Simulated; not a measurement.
# Se4Er2Rb2, r2SCAN +U: a self-consistent calculation at fixed positions

Program: an electronic-structure code (development build), plane waves with its own PAW datasets. The cell is strained, with displaced atoms. It was generated, and needn't be a real material.

## Input

Lengths are in Å, energies in eV and positions fractional. Keys for the starting density, mixing and convergence are left out.

```yaml
crystal:
  lattice:
    - [6.354489, 3.80576, 0.099736]
    - [-2.083502, 3.745725, 0.059106]
    - [2.156594, 1.419892, 8.06128]
  atoms:
    - { symbol: Se, position: [0.285475, 0.480063, 0.730451] }
    - { symbol: Se, position: [0.79482, 0.98587, 0.704715] }
    - { symbol: Se, position: [0.235049, 0.025884, 0.325084] }
    - { symbol: Se, position: [0.721308, 0.489695, 0.295282] }
    - { symbol: Er, position: [0.98051, 0.50485, 0.494034] }
    - { symbol: Er, position: [0.472926, 0.955007, 0.481404] }
    - { symbol: Rb, position: [0.024392, 0.096298, 0.9787] }
    - { symbol: Rb, position: [0.545304, 0.419981, 0.9876] }
kpoints:
  mp_grid: { grid: [3, 4, 3], shift: [0.0, 0.0, 0.5] }
magnetization:
  spin_polarized: true
scf:
  occupations: { method: fermi_dirac }
hamiltonian:
  pseudopotentials: { kind: paw }
  xc: r2scan
  hubbard:
    projectors: all-electron-ortho-atomic
    sites: [{ species: Er, l: f, u_eff: 5.3 }]
basis:
  ecutwfc: 500
```

## Result

- Free energy: -52681.8494 eV per cell, -6585.2312 eV per atom (its zero depends on the PAW datasets)
- Energy extrapolated to zero smearing: -52681.8494 eV per cell
- Valence electrons: 126
- k-points at the start of the run: 19
- Spin: collinear
- Total spin moment of the cell: about 6.0 μB

Electrons near each atom are the smooth valence density's integral over a sphere (radii in Å: Se 1.40, Er 1.40, Rb 1.40). The spheres may overlap, only waves up to 11 Å⁻¹ are summed, and the values aren't ionic charges. The spin moments are the program's own, from other spheres that don't overlap.

| Atom | Electrons | Spin moment, μB |
|---|---|---|
| Se 1 | 15.09 | -0.02 |
| Se 2 | 15.13 | -0.02 |
| Se 3 | 15.24 | -0.02 |
| Se 4 | 15.12 | -0.02 |
| Er 5 | 19.62 | 3.02 |
| Er 6 | 19.71 | 3.01 |
| Rb 7 | 7.50 | 0.00 |
| Rb 8 | 7.49 | 0.00 |

Long-wave Fourier components of the smooth valence density, as its integral over the cell times exp(-iG·r), in electrons:

| h k l | d, Å | Re | Im |
|---|---|---|---|
| 0 0 1 | 8.024 | -42.1 | 0.20 |
| 1 0 0 | 7.022 | -0.09 | -0.36 |
| 1 0 1 | 6.380 | 0.59 | 6.14 |
| 1 0 -1 | 4.610 | -1.82 | -1.61 |
| 0 1 0 | 4.283 | -1.05 | -4.34 |
| 1 0 2 | 4.085 | 9.27 | -4.88 |
| 0 0 2 | 4.012 | 2.02 | 14.7 |
| 0 1 1 | 3.821 | -4.69 | -10.0 |
| 0 1 -1 | 3.736 | -2.71 | -9.09 |
| 1 1 0 | 3.693 | -15.7 | -10.9 |
| 2 0 1 | 3.672 | -24.8 | -14.3 |
| 1 1 1 | 3.626 | -8.99 | 14.6 |
| 1 -1 0 | 3.621 | -10.0 | -3.12 |
| 2 0 0 | 3.511 | -5.21 | 10.0 |

This state isn't known to be the ground state. An open f shell has many self-consistent states, and a run often ends in a higher one.
